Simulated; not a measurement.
# RuO2, a composed functional: a self-consistent calculation at fixed positions

Program: an electronic-structure code (development build), plane waves with its own PAW datasets. The cell is a crystal's, with a point defect. It was generated, and needn't be a real material.

## Input

Lengths are in Å, energies in eV and positions fractional. Keys for the starting density, mixing and convergence are left out.

```yaml
crystal:
  lattice:
    - [0.02483, 2.336255, 2.402573]
    - [2.39221, -0.002679, 2.430082]
    - [2.370821, 2.342375, 0.01871]
  atoms:
    - { symbol: Ru, position: [0.986975, 0.094317, 0.972548], spin: 2.0 }
    - { symbol: O, position: [0.25695, 0.286986, 0.160535], spin: 0.0 }
    - { symbol: O, position: [0.735321, 0.749909, 0.759221], spin: 0.0 }
kpoints:
  mp_grid: { grid: [4, 4, 4], shift: [0, 0, 0] }
magnetization:
  spin_polarized: true
scf:
  occupations: { method: fermi_dirac }
hamiltonian:
  pseudopotentials: { kind: paw }
  xc:
    exchange: pbe
    correlation: pbe
    exx: { coeff: 0.206, omega: 0.182 }
basis:
  ecutwfc: 420
```

## Result

The hybrid ran on the mesh above. Its free energy and density were then corrected to a 7×6×7 mesh, by adding the change that a PBE run showed between the two meshes.

- Free energy: -7010.6095 eV per cell, -2336.8698 eV per atom (its zero depends on the PAW datasets)
- Valence electrons: 28
- k-points at the start of the run: 36
- Spin: collinear, with every site's spin moment under 0.01 μB

Electrons near each atom are the smooth valence density's integral over a sphere (radii in Å: Ru 1.40, O 0.95). The spheres may overlap, only waves up to 11 Å⁻¹ are summed, and the values aren't ionic charges.

| Atom | Electrons |
|---|---|
| Ru 1 | 16.10 |
| O 2 | 5.87 |
| O 3 | 5.86 |

Long-wave Fourier components of the smooth valence density, as its integral over the cell times exp(-iG·r), in electrons:

| h k l | d, Å | Re | Im |
|---|---|---|---|
| 0 1 0 | 2.758 | 6.32 | -4.74 |
| 1 1 1 | 2.754 | 7.23 | -3.02 |
| 0 0 1 | 2.726 | 11.0 | 2.12 |
| 1 0 0 | 2.716 | 8.07 | 0.69 |
| 1 1 0 | 2.407 | -0.75 | -3.04 |
| 0 1 1 | 2.369 | -0.42 | -4.02 |
| 1 0 1 | 2.341 | 0.28 | -0.09 |
| 1 2 1 | 1.705 | 7.25 | -3.21 |
| 0 1 -1 | 1.681 | 6.85 | -4.33 |
| 2 1 1 | 1.675 | 8.44 | -0.20 |
| 1 0 -1 | 1.672 | 8.14 | -1.32 |
| 1 1 2 | 1.666 | 7.69 | 0.99 |
| 1 -1 0 | 1.664 | 7.61 | 3.14 |
| 1 2 0 | 1.454 | 2.30 | -2.83 |

This state isn't known to be the ground state.
